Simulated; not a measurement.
# As2Hg2K2O4YClAu2, PBE: a self-consistent calculation at fixed positions

Program: an electronic-structure code (development build), plane waves with its own PAW datasets. The cell is a stack of two films. It was generated, and needn't be a real material.

## Input

Lengths are in Å, energies in eV and positions fractional. Keys for the starting density, mixing and convergence are left out.

```yaml
crystal:
  lattice:
    - [9.451479, -0.031342, -0.064778]
    - [-0.013894, 4.205152, -0.031061]
    - [-0.060057, -0.06496, 8.597587]
  atoms:
    - { symbol: As, position: [0.257522, 0.948204, 0.280138] }
    - { symbol: As, position: [0.759383, 0.445396, 0.46728] }
    - { symbol: Hg, position: [0.76062, 0.936738, 0.285126] }
    - { symbol: Hg, position: [0.266102, 0.456917, 0.465381] }
    - { symbol: K, position: [0.008593, 0.459289, 0.102859] }
    - { symbol: K, position: [0.516794, 0.428034, 0.088278] }
    - { symbol: O, position: [0.275201, 0.079726, 0.692975] }
    - { symbol: O, position: [0.28482, 0.610348, 0.8589] }
    - { symbol: O, position: [0.581825, 0.084256, 0.6885] }
    - { symbol: O, position: [0.587185, 0.616652, 0.872906] }
    - { symbol: "Y", position: [0.42707, 0.618786, 0.692413] }
    - { symbol: Cl, position: [0.929067, 0.59736, 0.692794] }
    - { symbol: Au, position: [0.146682, 0.121633, 0.867172] }
    - { symbol: Au, position: [0.711804, 0.123859, 0.855829] }
kpoints:
  mp_grid: { grid: [2, 4, 2], shift: [0.0, 0.0, 0.0] }
magnetization:
  spin_polarized: false
scf:
  occupations: { method: fermi_dirac }
  lower_state_search: "off"
hamiltonian:
  pseudopotentials: { kind: paw }
  xc: pbe
basis:
  ecutwfc: 420
```

## Result

- Free energy: -73903.4677 eV per cell, -5278.8191 eV per atom (its zero depends on the PAW datasets)
- Energy extrapolated to zero smearing: -73903.3073 eV per cell
- Valence electrons: 168
- k-points at the start of the run: 12
- Spin: not polarised

Electrons near each atom are the smooth valence density's integral over a sphere (radii in Å: As 1.40, Hg 1.40, K 1.40, O 0.95, Y 1.40, Cl 1.28, Au 1.40). The spheres may overlap, only waves up to 11 Å⁻¹ are summed, and the values aren't ionic charges.

| Atom | Electrons |
|---|---|
| As 1 | 13.83 |
| As 2 | 13.73 |
| Hg 3 | 18.59 |
| Hg 4 | 18.64 |
| K 5 | 7.86 |
| K 6 | 8.01 |
| O 7 | 5.55 |
| O 8 | 5.55 |
| O 9 | 5.59 |
| O 10 | 5.54 |
| Y 11 | 9.27 |
| Cl 12 | 6.07 |
| Au 13 | 17.75 |
| Au 14 | 17.81 |

Long-wave Fourier components of the smooth valence density, as its integral over the cell times exp(-iG·r), in electrons:

| h k l | d, Å | Re | Im |
|---|---|---|---|
| 1 0 0 | 9.451 | -9.24 | -3.62 |
| 0 0 1 | 8.596 | -4.70 | 13.7 |
| 1 0 -1 | 6.404 | -2.69 | 12.8 |
| 1 0 1 | 6.316 | 9.94 | -4.61 |
| 2 0 0 | 4.725 | -57.9 | -11.2 |
| 0 0 2 | 4.298 | -18.7 | 34.7 |
| 0 1 0 | 4.205 | 0.43 | -13.5 |
| 2 0 -1 | 4.165 | 14.3 | -39.3 |
| 2 0 1 | 4.117 | 42.1 | -9.26 |
| 1 0 -2 | 3.933 | 5.44 | -8.09 |
| 1 0 2 | 3.892 | 0.98 | 0.23 |
| 1 -1 0 | 3.851 | 4.10 | 12.3 |
| 1 1 0 | 3.832 | 6.31 | 2.78 |
| 0 1 -1 | 3.800 | 4.46 | -3.71 |

This state isn't known to be the ground state.
